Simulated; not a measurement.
# AsRu2B2, PBE: a self-consistent calculation at fixed positions

Program: an electronic-structure code (development build), plane waves with its own PAW datasets. The cell is a known structure type with other elements put in, then strained and with its atoms displaced. It was generated, and needn't be a real material.

## Input

Lengths are in Å, energies in eV and positions fractional. Keys for the starting density, mixing and convergence are left out.

```yaml
crystal:
  lattice:
    - [-0.00046, 3.577213, -0.000451]
    - [3.577455, -0.00046, -0.000196]
    - [1.788774, 1.789014, -5.054648]
  atoms:
    - { symbol: As, position: [0.010382, 0.997164, 0.98677] }
    - { symbol: Ru, position: [0.755139, 0.239988, 0.492329] }
    - { symbol: Ru, position: [0.251605, 0.752778, 0.500586] }
    - { symbol: B, position: [0.392858, 0.368474, 0.249153] }
    - { symbol: B, position: [0.599562, 0.605996, 0.764618] }
kpoints:
  mp_grid: { grid: [5, 5, 4], shift: [0.5, 0.5, 0.0] }
magnetization:
  spin_polarized: false
scf:
  occupations: { method: fermi_dirac }
hamiltonian:
  pseudopotentials: { kind: paw }
  xc: pbe
basis:
  ecutwfc: 420
```

## Result

- Free energy: -16921.9118 eV per cell, -3384.3824 eV per atom (its zero depends on the PAW datasets)
- Energy extrapolated to zero smearing: -16921.8344 eV per cell
- Valence electrons: 53
- k-points at the start of the run: 51
- Spin: not polarised

Electrons near each atom are the smooth valence density's integral over a sphere (radii in Å: As 1.40, Ru 1.40, B 1.15). The spheres may overlap, only waves up to 11 Å⁻¹ are summed, and the values aren't ionic charges.

| Atom | Electrons |
|---|---|
| As 1 | 13.63 |
| Ru 2 | 15.67 |
| Ru 3 | 15.67 |
| B 4 | 2.88 |
| B 5 | 2.74 |

Long-wave Fourier components of the smooth valence density, as its integral over the cell times exp(-iG·r), in electrons:

| h k l | d, Å | Re | Im |
|---|---|---|---|
| 0 0 1 | 5.054 | -13.6 | 0.44 |
| 0 1 1 | 3.373 | 6.95 | 0.93 |
| 1 0 1 | 3.373 | 8.98 | 0.24 |
| 0 1 0 | 3.372 | 9.21 | 0.02 |
| 1 0 0 | 3.372 | 8.35 | -0.77 |
| 1 -1 0 | 2.530 | -5.47 | -0.13 |
| 1 1 1 | 2.529 | -5.46 | 0.05 |
| 0 0 2 | 2.527 | 22.8 | 2.35 |
| 1 0 2 | 2.453 | 9.30 | 0.76 |
| 0 1 2 | 2.453 | 11.2 | 1.67 |
| 0 1 -1 | 2.453 | 9.59 | -0.41 |
| 1 0 -1 | 2.453 | 9.04 | -1.17 |
| 1 -1 1 | 2.262 | 21.7 | -0.30 |
| 1 -1 -1 | 2.262 | 21.9 | -2.22 |

This state isn't known to be the ground state.
